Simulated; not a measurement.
# Ga2Ge4Se8Br2, PBE: a self-consistent calculation at fixed positions

Program: an electronic-structure code (development build), plane waves with its own PAW datasets. The cell is a known structure type with other elements put in, then strained and with its atoms displaced. It was generated, and needn't be a real material.

## Input

Lengths are in Å, energies in eV and positions fractional. Keys for the starting density, mixing and convergence are left out.

```yaml
crystal:
  lattice:
    - [-0.006496, 3.862931, 0.006576]
    - [10.025365, -1.948324, -0.037438]
    - [-4.557267, 1.921886, -10.176981]
  atoms:
    - { symbol: Ga, position: [0.335612, 0.116022, 0.443597] }
    - { symbol: Ga, position: [0.65693, 0.883822, 0.557948] }
    - { symbol: Ge, position: [0.042005, 0.318964, 0.225144] }
    - { symbol: Ge, position: [0.956327, 0.680754, 0.774043] }
    - { symbol: Ge, position: [0.305853, 0.682513, 0.090083] }
    - { symbol: Ge, position: [0.714285, 0.309244, 0.906877] }
    - { symbol: Se, position: [0.201524, 0.079764, 0.653756] }
    - { symbol: Se, position: [0.792925, 0.927525, 0.349817] }
    - { symbol: Se, position: [0.686872, 0.502597, 0.144476] }
    - { symbol: Se, position: [0.322287, 0.500255, 0.859987] }
    - { symbol: Se, position: [0.462226, 0.141776, 0.22048] }
    - { symbol: Se, position: [0.521654, 0.860984, 0.782006] }
    - { symbol: Se, position: [0.107691, 0.176128, 0.981325] }
    - { symbol: Se, position: [0.904453, 0.829558, 0.022085] }
    - { symbol: Br, position: [0.900576, 0.32829, 0.53291] }
    - { symbol: Br, position: [0.098652, 0.677209, 0.465943] }
kpoints:
  mp_grid: { grid: [5, 2, 2], shift: [0.0, 0.0, 0.0] }
magnetization:
  spin_polarized: false
scf:
  occupations: { method: fermi_dirac }
  lower_state_search: "off"
hamiltonian:
  pseudopotentials: { kind: paw }
  xc: pbe
basis:
  ecutwfc: 420
```

## Result

- Free energy: -74068.6157 eV per cell, -4629.2885 eV per atom (its zero depends on the PAW datasets)
- Energy extrapolated to zero smearing: -74068.4596 eV per cell
- Valence electrons: 224
- k-points at the start of the run: 12
- Spin: not polarised

Electrons near each atom are the smooth valence density's integral over a sphere (radii in Å: Ga 1.40, Ge 1.40, Se 1.40, Br 1.40). The spheres may overlap, only waves up to 11 Å⁻¹ are summed, and the values aren't ionic charges.

| Atom | Electrons |
|---|---|
| Ga 1 | 11.91 |
| Ga 2 | 11.88 |
| Ge 3 | 12.64 |
| Ge 4 | 12.61 |
| Ge 5 | 12.59 |
| Ge 6 | 12.57 |
| Se 7 | 14.97 |
| Se 8 | 14.99 |
| Se 9 | 14.87 |
| Se 10 | 14.90 |
| Se 11 | 14.92 |
| Se 12 | 14.92 |
| Se 13 | 14.93 |
| Se 14 | 14.87 |
| Br 15 | 6.02 |
| Br 16 | 6.04 |

Long-wave Fourier components of the smooth valence density, as its integral over the cell times exp(-iG·r), in electrons:

| h k l | d, Å | Re | Im |
|---|---|---|---|
| 0 0 1 | 10.196 | 28.4 | -0.15 |
| 0 1 0 | 9.162 | 21.2 | -0.94 |
| 0 1 -1 | 8.820 | -16.9 | -0.39 |
| 0 1 1 | 5.754 | -56.8 | 0.45 |
| 0 1 -2 | 5.502 | 2.04 | -0.12 |
| 0 0 2 | 5.098 | -0.76 | 0.17 |
| 0 2 -1 | 5.005 | -14.8 | 0.65 |
| 0 2 0 | 4.581 | -12.4 | -1.20 |
| 0 2 -2 | 4.410 | 1.47 | 0.29 |
| 0 1 2 | 3.842 | 13.6 | 1.03 |
| 1 -1 1 | 3.775 | 0.90 | -0.72 |
| 1 0 0 | 3.772 | 2.91 | -1.30 |
| 0 1 -3 | 3.715 | -10.2 | 0.85 |
| 1 -1 0 | 3.667 | 13.8 | 0.73 |

This state isn't known to be the ground state.
